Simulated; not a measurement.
# RuNaO2MgN2Be2, a composed functional +U: a self-consistent calculation at fixed positions

Program: an electronic-structure code (development build), plane waves with its own PAW datasets. The cell is a stack of two films. It was generated, and needn't be a real material.

## Input

Lengths are in Å, energies in eV and positions fractional. Keys for the starting density, mixing and convergence are left out.

```yaml
crystal:
  lattice:
    - [2.962584, 0.015794, -0.015434]
    - [-0.7203, 5.230531, 0.04325]
    - [-0.02911, 0.041613, 5.721923]
  atoms:
    - { symbol: Ru, position: [0.518669, 0.591436, 0.419762] }
    - { symbol: Na, position: [0.827758, 0.142823, 0.184211] }
    - { symbol: O, position: [0.168542, 0.849146, 0.294571] }
    - { symbol: O, position: [0.504055, 0.46745, 0.081633] }
    - { symbol: Mg, position: [0.315289, 0.985974, 0.586743] }
    - { symbol: "N", position: [0.81942, 0.249806, 0.718068] }
    - { symbol: "N", position: [0.285176, 0.695352, 0.845073] }
    - { symbol: Be, position: [0.818659, 0.599219, 0.710631] }
    - { symbol: Be, position: [0.275102, 0.346664, 0.875895] }
kpoints:
  mp_grid: { grid: [6, 4, 3], shift: [0.5, 0.5, 0.0] }
magnetization:
  spin_polarized: true
scf:
  occupations: { method: fermi_dirac }
hamiltonian:
  pseudopotentials: { kind: paw }
  xc: { exchange: { rpw86: 0.16, rpbe: 0.84 }, correlation: pbe }
  hubbard:
    projectors: all-electron-ortho-atomic
    sites: [{ species: Ru, l: d, u_eff: 1.18 }]
basis:
  ecutwfc: 420
```

## Result

- Free energy: -11404.1442 eV per cell, -1267.1271 eV per atom (its zero depends on the PAW datasets)
- Energy extrapolated to zero smearing: -11404.1075 eV per cell
- Valence electrons: 61
- k-points at the start of the run: 36
- Spin: collinear
- Total spin moment of the cell: about -0.7 μB

Electrons near each atom are the smooth valence density's integral over a sphere (radii in Å: Ru 1.40, Na 1.40, O 0.95, Mg 1.40, N 1.02, Be 1.31). The spheres may overlap, only waves up to 11 Å⁻¹ are summed, and the values aren't ionic charges. The spin moments are the program's own, from other spheres that don't overlap.

| Atom | Electrons | Spin moment, μB |
|---|---|---|
| Ru 1 | 15.47 | -0.10 |
| Na 2 | 8.71 | 0.00 |
| O 3 | 5.73 | -0.01 |
| O 4 | 5.73 | -0.18 |
| Mg 5 | 10.01 | -0.01 |
| N 6 | 4.92 | -0.02 |
| N 7 | 4.82 | -0.18 |
| Be 8 | 4.15 | -0.01 |
| Be 9 | 4.32 | 0.00 |

Eigenvalues of the Hubbard occupation matrices (spin up; spin down):

- Ru 1 4d: 0.43 0.51 0.81 0.90 0.91; 0.45 0.55 0.83 0.93 0.94

Long-wave Fourier components of the smooth valence density, as its integral over the cell times exp(-iG·r), in electrons:

| h k l | d, Å | Re | Im |
|---|---|---|---|
| 0 0 1 | 5.721 | -10.7 | -6.81 |
| 0 1 0 | 5.234 | -3.14 | 4.66 |
| 0 1 1 | 3.891 | -0.66 | -6.24 |
| 0 1 -1 | 3.833 | -4.11 | -10.1 |
| 1 0 0 | 2.937 | -10.4 | -3.38 |
| 0 0 2 | 2.861 | -2.45 | -2.77 |
| 1 -1 0 | 2.718 | -0.74 | 1.70 |
| 1 0 -1 | 2.622 | 1.10 | 4.31 |
| 0 2 0 | 2.617 | 5.62 | -8.90 |
| 1 0 1 | 2.604 | 10.9 | 5.92 |
| 0 1 2 | 2.526 | -18.9 | -6.31 |
| 0 1 -2 | 2.495 | 5.78 | 15.0 |
| 1 -1 -1 | 2.470 | -5.22 | 12.4 |
| 1 -1 1 | 2.440 | 2.19 | -2.26 |

This state isn't known to be the ground state.
